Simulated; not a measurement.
# Gd2Tl6, PBE +U: a self-consistent calculation at fixed positions

Program: an electronic-structure code (development build), plane waves with its own PAW datasets. The cell matches entry 1523857 of the Crystallography Open Database, at 1.032 times its volume per atom.

## Input

Lengths are in Å, energies in eV and positions fractional. Keys for the starting density, mixing and convergence are left out.

```yaml
crystal:
  lattice:
    - [4.74010485, 0.0, 0.0]
    - [0.0, 9.48020971, 0.0]
    - [0.0, 0.0, 4.74010485]
  atoms:
    - { symbol: Gd, position: [0.0, 0.0, 0.0] }
    - { symbol: Gd, position: [0.0, 0.5, 0.0] }
    - { symbol: Tl, position: [0.0, 0.25, 0.5] }
    - { symbol: Tl, position: [0.0, 0.75, 0.5] }
    - { symbol: Tl, position: [0.5, 0.0, 0.5] }
    - { symbol: Tl, position: [0.5, 0.5, 0.5] }
    - { symbol: Tl, position: [0.5, 0.25, 0.0] }
    - { symbol: Tl, position: [0.5, 0.75, 0.0] }
kpoints:
  mp_grid: { grid: [4, 2, 4], shift: [0.0, 0.0, 0.0] }
magnetization:
  spin_polarized: true
scf:
  occupations: { method: fermi_dirac }
hamiltonian:
  pseudopotentials: { kind: paw }
  xc: pbe
  hubbard:
    projectors: all-electron-ortho-atomic
    sites: [{ species: Gd, l: f, u_eff: 5.64 }]
basis:
  ecutwfc: 420
```

## Result

- Free energy: -87331.2380 eV per cell, -10916.4048 eV per atom (its zero depends on the PAW datasets)
- Energy extrapolated to zero smearing: -87331.1788 eV per cell
- Valence electrons: 114
- k-points at the start of the run: 20 (the crystal's symmetry wasn't imposed)
- Spin: collinear
- Total spin moment of the cell: about 0.0 μB

Electrons near each atom are the smooth valence density's integral over a sphere (radii in Å: Gd 1.40, Tl 1.40). The spheres may overlap, only waves up to 11 Å⁻¹ are summed, and the values aren't ionic charges. The spin moments are the program's own, from other spheres that don't overlap.

| Atom | Electrons | Spin moment, μB |
|---|---|---|
| Gd 1 | 15.65 | -7.21 |
| Gd 2 | 15.65 | 7.21 |
| Tl 3 | 11.34 | 0.00 |
| Tl 4 | 11.34 | 0.00 |
| Tl 5 | 11.34 | -0.01 |
| Tl 6 | 11.34 | 0.01 |
| Tl 7 | 11.34 | 0.00 |
| Tl 8 | 11.34 | 0.00 |

Long-wave Fourier components of the smooth valence density, as its integral over the cell times exp(-iG·r), in electrons:

| h k l | d, Å | Re | Im |
|---|---|---|---|
| 0 2 0 | 4.740 | 8.11 | 0.00 |
| 0 0 1 | 4.740 | 8.12 | 0.00 |
| 1 0 0 | 4.740 | 8.12 | 0.00 |
| 0 2 1 | 3.352 | 7.01 | 0.00 |
| 0 2 -1 | 3.352 | 7.01 | 0.00 |
| 1 2 0 | 3.352 | 7.01 | 0.00 |
| 1 -2 0 | 3.352 | 7.01 | 0.00 |
| 1 0 1 | 3.352 | 7.01 | 0.00 |
| 1 0 -1 | 3.352 | 7.01 | 0.00 |
| 1 2 1 | 2.737 | 56.1 | 0.00 |
| 1 2 -1 | 2.737 | 56.1 | 0.00 |
| 1 -2 1 | 2.737 | 56.1 | 0.00 |
| 1 -2 -1 | 2.737 | 56.1 | 0.00 |
| 0 4 0 | 2.370 | 46.7 | 0.00 |

This state isn't known to be the ground state.
